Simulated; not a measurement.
# Tl2CdSnBr4, a composed functional +U: a self-consistent calculation at fixed positions

Program: an electronic-structure code (development build), plane waves with its own PAW datasets. The cell is a known structure type with other elements put in, then strained and with its atoms displaced. It was generated, and needn't be a real material.

## Input

Lengths are in Å, energies in eV and positions fractional. Keys for the starting density, mixing and convergence are left out.

```yaml
crystal:
  lattice:
    - [-4.177066, 4.176998, 3.578193]
    - [4.176989, -4.176935, 3.578028]
    - [4.176939, 4.176808, -3.578118]
  atoms:
    - { symbol: Tl, position: [0.493536, 0.982692, 0.497238] }
    - { symbol: Tl, position: [0.020376, 0.510471, 0.520741] }
    - { symbol: Cd, position: [0.524666, 0.511998, 0.006569] }
    - { symbol: Sn, position: [0.99963, 0.022453, 0.989524] }
    - { symbol: Br, position: [0.411268, 0.431082, 0.351161] }
    - { symbol: Br, position: [0.609186, 0.960466, 0.021534] }
    - { symbol: Br, position: [0.073169, 0.085511, 0.652033] }
    - { symbol: Br, position: [0.93132, 0.553582, 0.976528] }
kpoints:
  mp_grid: { grid: [4, 4, 3], shift: [0.0, 0.0, 0.0] }
magnetization:
  spin_polarized: false
scf:
  occupations: { method: fermi_dirac, width: 0.0109 }
  lower_state_search: "off"
hamiltonian:
  pseudopotentials: { kind: paw }
  xc: { exchange: { rpw86: 0.38, b88: 0.62 }, correlation: pbe }
  hubbard:
    projectors: all-electron-ortho-atomic
    sites: [{ species: Cd, l: d, u_eff: 7.82 }]
basis:
  ecutwfc: 420
```

## Result

- Free energy: -48560.5856 eV per cell, -6070.0732 eV per atom (its zero depends on the PAW datasets)
- Energy extrapolated to zero smearing: -48560.5823 eV per cell
- Valence electrons: 88
- k-points at the start of the run: 26
- Spin: not polarised

Electrons near each atom are the smooth valence density's integral over a sphere (radii in Å: Tl 1.40, Cd 1.40, Sn 1.40, Br 1.40). The spheres may overlap, only waves up to 11 Å⁻¹ are summed, and the values aren't ionic charges.

| Atom | Electrons |
|---|---|
| Tl 1 | 11.14 |
| Tl 2 | 11.15 |
| Cd 3 | 18.70 |
| Sn 4 | 12.17 |
| Br 5 | 6.08 |
| Br 6 | 6.10 |
| Br 7 | 6.10 |
| Br 8 | 6.05 |

Eigenvalues of the Hubbard occupation matrices (for one spin):

- Cd 3 4d: 1.00 1.00 1.00 1.00 1.00

Long-wave Fourier components of the smooth valence density, as its integral over the cell times exp(-iG·r), in electrons:

| h k l | d, Å | Re | Im |
|---|---|---|---|
| 1 -1 0 | 5.907 | 11.7 | 3.35 |
| 0 0 1 | 5.907 | 12.7 | 1.37 |
| 1 0 -1 | 5.435 | -5.08 | 1.26 |
| 1 0 0 | 5.435 | -4.90 | 1.40 |
| 0 1 0 | 5.435 | -6.32 | -0.35 |
| 0 1 -1 | 5.435 | -6.25 | -2.24 |
| 1 -1 -1 | 4.177 | 32.1 | -0.01 |
| 1 -1 1 | 4.177 | 33.9 | -2.15 |
| 1 1 -1 | 3.578 | 24.9 | -2.86 |
| 2 -1 -1 | 3.312 | -6.29 | -5.73 |
| 2 -1 0 | 3.312 | -6.01 | -4.15 |
| 1 -2 0 | 3.312 | -5.97 | 13.0 |
| 1 0 -2 | 3.312 | -5.84 | 9.32 |
| 1 -2 1 | 3.312 | -6.33 | 13.0 |

This state isn't known to be the ground state.
